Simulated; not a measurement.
# WP3Zn4, r2SCANh: a self-consistent calculation at fixed positions

Program: an electronic-structure code (development build), plane waves with its own PAW datasets. The cell is a known structure type with other elements put in, then strained and with its atoms displaced. It was generated, and needn't be a real material.

## Input

Lengths are in Å, energies in eV and positions fractional. Keys for the starting density, mixing and convergence are left out.

```yaml
crystal:
  lattice:
    - [3.819476, -0.004823, -0.016899]
    - [-0.004823, 3.830336, -0.033989]
    - [-0.04274, -0.085965, 9.705676]
  atoms:
    - { symbol: W, position: [0.012044, 0.022135, 0.487995] }
    - { symbol: P, position: [0.503482, 0.522143, 0.27735] }
    - { symbol: P, position: [0.496788, 0.543687, 0.704935] }
    - { symbol: P, position: [0.008983, 0.013621, 0.01028] }
    - { symbol: Zn, position: [0.944228, 0.467403, 0.174704] }
    - { symbol: Zn, position: [0.547605, 0.962162, 0.151642] }
    - { symbol: Zn, position: [0.006267, 0.523189, 0.86189] }
    - { symbol: Zn, position: [0.455114, 0.000769, 0.830048] }
kpoints:
  mp_grid: { grid: [3, 3, 1], shift: [0, 0, 0] }
magnetization:
  spin_polarized: false
scf:
  occupations: { method: fermi_dirac }
hamiltonian:
  pseudopotentials: { kind: paw }
  xc: r2scanh
basis:
  ecutwfc: 500
```

## Result

The hybrid ran on the mesh above. Its free energy and density were then corrected to a 5×5×2 mesh, by adding the change that an r2SCAN run showed between the two meshes.

- Free energy: -25964.4151 eV per cell, -3245.5519 eV per atom (its zero depends on the PAW datasets)
- Valence electrons: 77
- k-points at the start of the run: 5
- Spin: not polarised

Electrons near each atom are the smooth valence density's integral over a sphere (radii in Å: W 1.40, P 1.39, Zn 1.40). The spheres may overlap, only waves up to 11 Å⁻¹ are summed, and the values aren't ionic charges.

| Atom | Electrons |
|---|---|
| W 1 | 11.70 |
| P 2 | 5.14 |
| P 3 | 4.67 |
| P 4 | 4.96 |
| Zn 5 | 12.03 |
| Zn 6 | 11.95 |
| Zn 7 | 11.60 |
| Zn 8 | 11.69 |

Long-wave Fourier components of the smooth valence density, as its integral over the cell times exp(-iG·r), in electrons:

| h k l | d, Å | Re | Im |
|---|---|---|---|
| 0 0 1 | 9.704 | 14.3 | -2.14 |
| 0 0 2 | 4.852 | -8.82 | 1.23 |
| 0 1 0 | 3.830 | 6.46 | 1.29 |
| 1 0 0 | 3.819 | 6.52 | 2.20 |
| 0 1 -1 | 3.584 | -4.05 | 0.83 |
| 1 0 -1 | 3.565 | -12.0 | 4.00 |
| 1 0 1 | 3.543 | 3.16 | 0.10 |
| 0 1 1 | 3.541 | -6.59 | 3.11 |
| 0 0 3 | 3.235 | -36.4 | 1.07 |
| 0 1 -2 | 3.033 | 11.6 | -0.70 |
| 1 0 -2 | 3.014 | 6.08 | -5.77 |
| 1 0 2 | 2.988 | 20.2 | 2.00 |
| 0 1 2 | 2.981 | 10.5 | -2.63 |
| 1 -1 0 | 2.708 | -19.7 | 0.84 |

This state isn't known to be the ground state.
